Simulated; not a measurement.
# Ca2H2N4, a composed functional: a self-consistent calculation at fixed positions

Program: an electronic-structure code (development build), plane waves with its own PAW datasets. The cell is a known structure type with other elements put in, at an estimated volume. It was generated, and needn't be a real material.

## Input

Lengths are in Å, energies in eV and positions fractional. Keys for the starting density, mixing and convergence are left out.

```yaml
crystal:
  lattice:
    - [3.77383, 0.0, 0.0]
    - [0.0, 3.464369, 0.0]
    - [0.0, 0.0, 7.231296]
  atoms:
    - { symbol: Ca, position: [0.086, 0.0, 0.849] }
    - { symbol: Ca, position: [0.586, 0.5, 0.151] }
    - { symbol: H, position: [0.082, 0.0, 0.41] }
    - { symbol: H, position: [0.582, 0.5, 0.59] }
    - { symbol: "N", position: [0.5884, 0.0, 0.4726] }
    - { symbol: "N", position: [0.0884, 0.5, 0.5274] }
    - { symbol: "N", position: [0.1197, 0.0, 0.1627] }
    - { symbol: "N", position: [0.6197, 0.5, 0.8373] }
kpoints:
  mp_grid: { grid: [3, 3, 2], shift: [0, 0, 0] }
magnetization:
  spin_polarized: false
scf:
  occupations: { method: cold, width: 0.1912 }
hamiltonian:
  pseudopotentials: { kind: paw }
  xc:
    exchange: pbe
    correlation: pbe
    exx: [{ coeff: 0.236, omega: 0.967 }, { coeff: 0.131 }]
basis:
  ecutwfc: 420
```

## Result

The hybrid ran on the mesh above. Its free energy and density were then corrected to a 5×5×3 mesh, by adding the change that a PBE run showed between the two meshes.

- Free energy: -5190.6303 eV per cell, -648.8288 eV per atom (its zero depends on the PAW datasets)
- Valence electrons: 42
- k-points at the start of the run: 8
- Spin: not polarised

Electrons near each atom are the smooth valence density's integral over a sphere (radii in Å: Ca 1.40, H 0.66, N 1.02). The spheres may overlap, only waves up to 11 Å⁻¹ are summed, and the values aren't ionic charges.

| Atom | Electrons |
|---|---|
| Ca 1 | 8.56 |
| Ca 2 | 8.56 |
| H 3 | 0.40 |
| H 4 | 0.40 |
| N 5 | 4.21 |
| N 6 | 4.21 |
| N 7 | 4.56 |
| N 8 | 4.56 |

Long-wave Fourier components of the smooth valence density, as its integral over the cell times exp(-iG·r), in electrons:

| h k l | d, Å | Re | Im |
|---|---|---|---|
| 0 0 1 | 7.231 | 4.52 | 0.00 |
| 0 0 2 | 3.616 | -0.27 | 0.00 |
| 1 0 1 | 3.346 | 1.13 | 4.39 |
| 1 0 -1 | 3.346 | -1.13 | -4.39 |
| 0 1 1 | 3.124 | 0.00 | 1.73 |
| 0 1 -1 | 3.124 | 0.00 | -1.73 |
| 1 0 2 | 2.611 | 0.51 | 3.24 |
| 1 0 -2 | 2.611 | -0.51 | -3.24 |
| 1 1 0 | 2.552 | 8.51 | -6.40 |
| 1 -1 0 | 2.552 | 8.51 | -6.40 |
| 0 1 2 | 2.502 | 0.00 | 6.51 |
| 0 1 -2 | 2.502 | 0.00 | -6.51 |
| 0 0 3 | 2.410 | -18.6 | 0.00 |
| 1 1 1 | 2.407 | 10.3 | -6.97 |

This state isn't known to be the ground state.
